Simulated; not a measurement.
# NiO2H2, B3LYP: a self-consistent calculation at fixed positions

Program: an electronic-structure code (development build), plane waves with its own PAW datasets. The cell is strained, with displaced atoms. It was generated, and needn't be a real material.

## Input

Lengths are in Å, energies in eV and positions fractional. Keys for the starting density, mixing and convergence are left out.

```yaml
crystal:
  lattice:
    - [3.06655, -0.013777, -0.007729]
    - [-1.545206, 2.748175, -0.014655]
    - [-0.011386, -0.031502, 4.599256]
  atoms:
    - { symbol: Ni, position: [0.030803, 0.00243, 0.003641], spin: 2.0 }
    - { symbol: O, position: [0.362547, 0.664172, 0.204217] }
    - { symbol: O, position: [0.647885, 0.310765, 0.787445] }
    - { symbol: H, position: [0.351295, 0.658456, 0.45759] }
    - { symbol: H, position: [0.673678, 0.338909, 0.557857] }
kpoints:
  mp_grid: { grid: [4, 4, 2], shift: [0, 0, 0] }
magnetization:
  spin_polarized: true
scf:
  occupations: { method: fermi_dirac, width: 0.0937 }
hamiltonian:
  pseudopotentials: { kind: paw }
  xc: b3lyp
basis:
  ecutwfc: 420
```

## Result

The hybrid ran on the mesh above. Its free energy and density were then corrected to a 7×7×4 mesh, by adding the change that a BLYP run showed between the two meshes.

- Free energy: -7016.3051 eV per cell, -1403.2610 eV per atom (its zero depends on the PAW datasets)
- Valence electrons: 32
- k-points at the start of the run: 20
- Spin: collinear
- Total spin moment of the cell: about 2.0 μB

Electrons near each atom are the smooth valence density's integral over a sphere (radii in Å: Ni 1.38, O 0.95, H 0.66). The spheres may overlap, only waves up to 11 Å⁻¹ are summed, and the values aren't ionic charges. The spin moments are the program's own, from other spheres that don't overlap.

| Atom | Electrons | Spin moment, μB |
|---|---|---|
| Ni 1 | 17.86 | 1.67 |
| O 2 | 5.77 | 0.09 |
| O 3 | 5.84 | 0.07 |
| H 4 | 0.69 | 0.00 |
| H 5 | 0.85 | 0.00 |

Long-wave Fourier components of the smooth valence density, as its integral over the cell times exp(-iG·r), in electrons:

| h k l | d, Å | Re | Im |
|---|---|---|---|
| 0 0 1 | 4.599 | 17.0 | -0.21 |
| 0 1 0 | 2.741 | 8.68 | -0.52 |
| 1 -1 0 | 2.686 | 8.70 | -1.86 |
| 1 0 0 | 2.666 | 6.86 | -2.22 |
| 0 1 -1 | 2.369 | 4.76 | -0.27 |
| 0 1 1 | 2.341 | 17.9 | 0.10 |
| 1 -1 1 | 2.322 | 17.6 | -2.90 |
| 1 0 -1 | 2.318 | 16.5 | -2.25 |
| 1 -1 -1 | 2.317 | 4.56 | -0.82 |
| 0 0 2 | 2.299 | 5.83 | -0.92 |
| 1 0 1 | 2.296 | 4.96 | -2.50 |
| 0 1 -2 | 1.774 | 9.24 | 0.29 |
| 1 0 -2 | 1.751 | 13.3 | -1.78 |
| 0 1 2 | 1.750 | 12.9 | 0.01 |

This state isn't known to be the ground state.
